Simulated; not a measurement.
# NNi2Mg, PBE: a self-consistent calculation at fixed positions

Program: an electronic-structure code (development build), plane waves with its own PAW datasets. The cell is a known structure type with other elements put in, then strained and with its atoms displaced. It was generated, and needn't be a real material.

## Input

Lengths are in Å, energies in eV and positions fractional. Keys for the starting density, mixing and convergence are left out.

```yaml
crystal:
  lattice:
    - [0.037711, 2.645507, 2.697849]
    - [2.684271, 0.046554, 2.689006]
    - [2.68709, 2.639482, 0.043735]
  atoms:
    - { symbol: "N", position: [0.501901, 0.49869, 0.505008] }
    - { symbol: Ni, position: [0.249015, 0.217686, 0.277237] }
    - { symbol: Ni, position: [0.751499, 0.720796, 0.769063] }
    - { symbol: Mg, position: [0.978366, 0.009469, 0.002616] }
kpoints:
  mp_grid: { grid: [6, 6, 6], shift: [0.0, 0.5, 0.0] }
magnetization:
  spin_polarized: false
scf:
  occupations: { method: fermi_dirac, width: 0.0177 }
  lower_state_search: "off"
hamiltonian:
  pseudopotentials: { kind: paw }
  xc: pbe
basis:
  ecutwfc: 420
```

## Result

- Free energy: -13982.8341 eV per cell, -3495.7085 eV per atom (its zero depends on the PAW datasets)
- Energy extrapolated to zero smearing: -13982.8316 eV per cell
- Valence electrons: 51
- k-points at the start of the run: 108
- Spin: not polarised

Electrons near each atom are the smooth valence density's integral over a sphere (radii in Å: N 1.02, Ni 1.38, Mg 1.40). The spheres may overlap, only waves up to 11 Å⁻¹ are summed, and the values aren't ionic charges.

| Atom | Electrons |
|---|---|
| N 1 | 4.61 |
| Ni 2 | 18.12 |
| Ni 3 | 18.11 |
| Mg 4 | 10.14 |

Long-wave Fourier components of the smooth valence density, as its integral over the cell times exp(-iG·r), in electrons:

| h k l | d, Å | Re | Im |
|---|---|---|---|
| 1 1 1 | 3.112 | 4.10 | 0.55 |
| 1 0 0 | 3.054 | 4.01 | 1.02 |
| 0 0 1 | 3.044 | 3.15 | 0.12 |
| 0 1 0 | 3.039 | 4.11 | -0.44 |
| 1 1 0 | 2.671 | -15.6 | -4.41 |
| 0 1 1 | 2.666 | -16.0 | -1.82 |
| 1 0 1 | 2.619 | -15.6 | 4.42 |
| 1 2 1 | 1.899 | 26.9 | 4.76 |
| 2 1 1 | 1.889 | 27.2 | 1.89 |
| 1 1 2 | 1.883 | 27.1 | -1.86 |
| 1 0 -1 | 1.875 | 26.8 | 3.73 |
| 1 -1 0 | 1.854 | 26.4 | -2.82 |
| 0 1 -1 | 1.852 | 25.6 | 6.40 |
| 2 2 1 | 1.624 | 3.76 | 0.73 |

This state isn't known to be the ground state.
